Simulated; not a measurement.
# Ba2Bi2Br2, a composed functional: a self-consistent calculation at fixed positions

Program: an electronic-structure code (development build), plane waves with its own PAW datasets. The cell is a known structure type with other elements put in, at an estimated volume. It was generated, and needn't be a real material.

## Input

Lengths are in Å, energies in eV and positions fractional. Keys for the starting density, mixing and convergence are left out.

```yaml
crystal:
  lattice:
    - [5.069408, 0.0, 0.0]
    - [0.0, 5.069408, 0.0]
    - [0.0, 0.0, 8.250562]
  atoms:
    - { symbol: Ba, position: [0.0, 0.5, 0.175] }
    - { symbol: Ba, position: [0.5, 0.0, 0.825] }
    - { symbol: Bi, position: [0.0, 0.0, 0.0] }
    - { symbol: Bi, position: [0.5, 0.5, 0.0] }
    - { symbol: Br, position: [0.0, 0.5, 0.67] }
    - { symbol: Br, position: [0.5, 0.0, 0.33] }
kpoints:
  mp_grid: { grid: [2, 2, 1], shift: [0, 0, 0] }
magnetization:
  spin_polarized: false
scf:
  occupations: { method: fermi_dirac, width: 0.0573 }
hamiltonian:
  pseudopotentials: { kind: paw }
  xc: { preset: r2scan0, exx: 0.358 }
basis:
  ecutwfc: 500
```

## Result

The hybrid ran on the mesh above. Its free energy and density were then corrected to a 4×4×2 mesh, by adding the change that an r2SCAN run showed between the two meshes.

- Free energy: -42329.4559 eV per cell, -7054.9093 eV per atom (its zero depends on the PAW datasets)
- Valence electrons: 64
- k-points at the start of the run: 3
- Spin: not polarised

Electrons near each atom are the smooth valence density's integral over a sphere (radii in Å: Ba 1.40, Bi 1.40, Br 1.40). The spheres may overlap, only waves up to 11 Å⁻¹ are summed, and the values aren't ionic charges.

| Atom | Electrons |
|---|---|
| Ba 1 | 7.58 |
| Ba 2 | 7.58 |
| Bi 3 | 13.11 |
| Bi 4 | 13.11 |
| Br 5 | 6.05 |
| Br 6 | 6.05 |

Long-wave Fourier components of the smooth valence density, as its integral over the cell times exp(-iG·r), in electrons:

| h k l | d, Å | Re | Im |
|---|---|---|---|
| 0 0 1 | 8.251 | 28.7 | 0.00 |
| 0 1 1 | 4.319 | 0.00 | 1.71 |
| 0 1 -1 | 4.319 | 0.00 | -1.71 |
| 1 0 1 | 4.319 | 0.00 | -1.71 |
| 1 0 -1 | 4.319 | 0.00 | 1.71 |
| 0 0 2 | 4.125 | 9.99 | 0.00 |
| 1 1 0 | 3.585 | 2.10 | 0.00 |
| 1 -1 0 | 3.585 | 2.10 | 0.00 |
| 1 1 1 | 3.288 | 16.9 | 0.00 |
| 1 1 -1 | 3.288 | 16.9 | 0.00 |
| 1 -1 1 | 3.288 | 16.9 | 0.00 |
| 1 -1 -1 | 3.288 | 16.9 | 0.00 |
| 0 1 2 | 3.200 | 0.00 | 11.7 |
| 0 1 -2 | 3.200 | 0.00 | -11.7 |

This state isn't known to be the ground state.
